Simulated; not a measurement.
# F16, a composed functional: a self-consistent calculation at fixed positions

Program: an electronic-structure code (development build), plane waves with its own PAW datasets. The cell is a slab in vacuum. It was generated, and needn't be a real material.

## Input

Lengths are in Å, energies in eV and positions fractional. Keys for the starting density, mixing and convergence are left out.

```yaml
crystal:
  lattice:
    - [3.260449, 0.0, 0.0]
    - [1.324466, 7.296407, 0.0]
    - [0.0, 0.0, 27.25899693]
  atoms:
    - { symbol: F, position: [0.42058, 0.920191, 0.36951215] }
    - { symbol: F, position: [0.823829, 0.96923, 0.48169893] }
    - { symbol: F, position: [0.252515, 0.03455, 0.59163462] }
    - { symbol: F, position: [0.661783, 0.05265, 0.68817635] }
    - { symbol: F, position: [0.530676, 0.591978, 0.31182365] }
    - { symbol: F, position: [0.968322, 0.665756, 0.41984768] }
    - { symbol: F, position: [0.419844, 0.696996, 0.52540167] }
    - { symbol: F, position: [0.953662, 0.727538, 0.63154569] }
    - { symbol: F, position: [0.325164, 0.102344, 0.35323222] }
    - { symbol: F, position: [0.757592, 0.160247, 0.4594545] }
    - { symbol: F, position: [0.240964, 0.206912, 0.55907036] }
    - { symbol: F, position: [0.661028, 0.278538, 0.67280477] }
    - { symbol: F, position: [0.725315, 0.400023, 0.31256053] }
    - { symbol: F, position: [0.097652, 0.459018, 0.40509515] }
    - { symbol: F, position: [0.587811, 0.498292, 0.52236974] }
    - { symbol: F, position: [0.100556, 0.515155, 0.61776306] }
kpoints:
  mp_grid: { grid: [6, 3, 1], shift: [0.0, 0.5, 0.0] }
magnetization:
  spin_polarized: false
scf:
  occupations: { method: methfessel_paxton, width: 0.0116 }
  lower_state_search: "off"
hamiltonian:
  pseudopotentials: { kind: paw }
  xc: { exchange: r2scan, correlation: pbe }
efield:
  axis: 3
  dipole_correction: true
basis:
  ecutwfc: 500
```

## Result

- Free energy: -12906.7838 eV per cell, -806.6740 eV per atom (its zero depends on the PAW datasets)
- Energy extrapolated to zero smearing: -12906.7838 eV per cell
- Valence electrons: 112
- k-points at the start of the run: 10
- Spin: not polarised

Electrons near each atom are the smooth valence density's integral over a sphere (radii in Å: F 0.96). The spheres may overlap, only waves up to 11 Å⁻¹ are summed, and the values aren't ionic charges.

| Atom | Electrons |
|---|---|
| F 1 | 6.64 |
| F 2 | 6.49 |
| F 3 | 6.45 |
| F 4 | 6.35 |
| F 5 | 6.57 |
| F 6 | 6.44 |
| F 7 | 6.53 |
| F 8 | 6.42 |
| F 9 | 6.64 |
| F 10 | 6.49 |
| F 11 | 6.46 |
| F 12 | 6.34 |
| F 13 | 6.57 |
| F 14 | 6.45 |
| F 15 | 6.53 |
| F 16 | 6.41 |

Long-wave Fourier components of the smooth valence density, as its integral over the cell times exp(-iG·r), in electrons:

| h k l | d, Å | Re | Im |
|---|---|---|---|
| 0 0 1 | 27.259 | -81.7 | -2.52 |
| 0 0 2 | 13.630 | 19.1 | 1.11 |
| 0 0 3 | 9.086 | 22.1 | 2.92 |
| 0 1 0 | 7.296 | -2.54 | -4.50 |
| 0 1 1 | 7.048 | 4.77 | 8.59 |
| 0 1 -1 | 7.048 | -3.49 | -6.86 |
| 0 0 4 | 6.815 | -18.6 | -4.80 |
| 0 1 2 | 6.433 | -0.99 | 2.27 |
| 0 1 -2 | 6.433 | 5.72 | 7.98 |
| 0 1 3 | 5.689 | -3.00 | -13.6 |
| 0 1 -3 | 5.689 | -1.74 | 3.51 |
| 0 0 5 | 5.452 | -5.83 | 2.67 |
| 0 1 4 | 4.980 | 1.63 | 7.72 |
| 0 1 -4 | 4.980 | -1.95 | -11.8 |

This state isn't known to be the ground state.
